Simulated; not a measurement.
# O6Tm2Mo, r2SCAN: a self-consistent calculation at fixed positions

Program: an electronic-structure code (development build), plane waves with its own PAW datasets. The cell is a known structure type with other elements put in, at an estimated volume. It was generated, and needn't be a real material.

## Input

Lengths are in Å, energies in eV and positions fractional. Keys for the starting density, mixing and convergence are left out.

```yaml
crystal:
  lattice:
    - [0.0, 3.97266755, 0.0]
    - [3.97266755, 0.0, 0.0]
    - [1.98633327, 1.98633327, -7.76754107]
  atoms:
    - { symbol: O, position: [0.31, 0.31, 0.88] }
    - { symbol: O, position: [0.69, 0.19, 0.12] }
    - { symbol: O, position: [0.81, 0.81, 0.88] }
    - { symbol: O, position: [0.19, 0.69, 0.12] }
    - { symbol: O, position: [0.75, 0.25, 0.5] }
    - { symbol: O, position: [0.25, 0.75, 0.5] }
    - { symbol: Tm, position: [0.174, 0.174, 0.652] }
    - { symbol: Tm, position: [0.826, 0.826, 0.348] }
    - { symbol: Mo, position: [0.5, 0.5, 0.0] }
kpoints:
  mp_grid: { grid: [5, 5, 3], shift: [0.0, 0.0, 0.0] }
magnetization:
  spin_polarized: false
scf:
  occupations: { method: fermi_dirac }
  lower_state_search: standard
hamiltonian:
  pseudopotentials: { kind: paw }
  xc: r2scan
basis:
  ecutwfc: 500
```

## Result

- Free energy: -34231.4396 eV per cell, -3803.4933 eV per atom (its zero depends on the PAW datasets)
- Energy extrapolated to zero smearing: -34231.1176 eV per cell
- Valence electrons: 96
- k-points at the start of the run: 38 (the crystal's symmetry wasn't imposed)
- Spin: not polarised

Electrons near each atom are the smooth valence density's integral over a sphere (radii in Å: O 0.95, Tm 1.40, Mo 1.40). The spheres may overlap, only waves up to 11 Å⁻¹ are summed, and the values aren't ionic charges.

| Atom | Electrons |
|---|---|
| O 1 | 5.90 |
| O 2 | 5.90 |
| O 3 | 5.90 |
| O 4 | 5.90 |
| O 5 | 5.68 |
| O 6 | 5.68 |
| Tm 7 | 20.85 |
| Tm 8 | 20.85 |
| Mo 9 | 15.50 |

Long-wave Fourier components of the smooth valence density, as the integral over the cell of the density times exp(-iG·r), in electrons:

| h k l | d, Å | Re | Im |
|---|---|---|---|
| 0 0 1 | 7.768 | -6.89 | 0.00 |
| 0 0 2 | 3.884 | 9.30 | 0.00 |
| 0 1 0 | 3.849 | 7.04 | 0.00 |
| 1 0 0 | 3.849 | 7.04 | 0.00 |
| 0 1 1 | 3.849 | 7.04 | 0.00 |
| 1 0 1 | 3.849 | 7.04 | 0.00 |
| 0 1 -1 | 3.152 | -39.8 | 0.00 |
| 1 0 -1 | 3.152 | -39.8 | 0.00 |
| 0 1 2 | 3.152 | -39.8 | 0.00 |
| 1 0 2 | 3.152 | -39.8 | 0.00 |
| 1 -1 0 | 2.809 | 28.4 | 0.00 |
| 1 1 1 | 2.809 | 28.4 | 0.00 |
| 1 1 0 | 2.642 | -1.87 | 11.5 |
| 1 -1 1 | 2.642 | -1.87 | 11.5 |

This state isn't known to be the ground state. Spin polarisation was switched off, and a magnetic state may lie much lower.
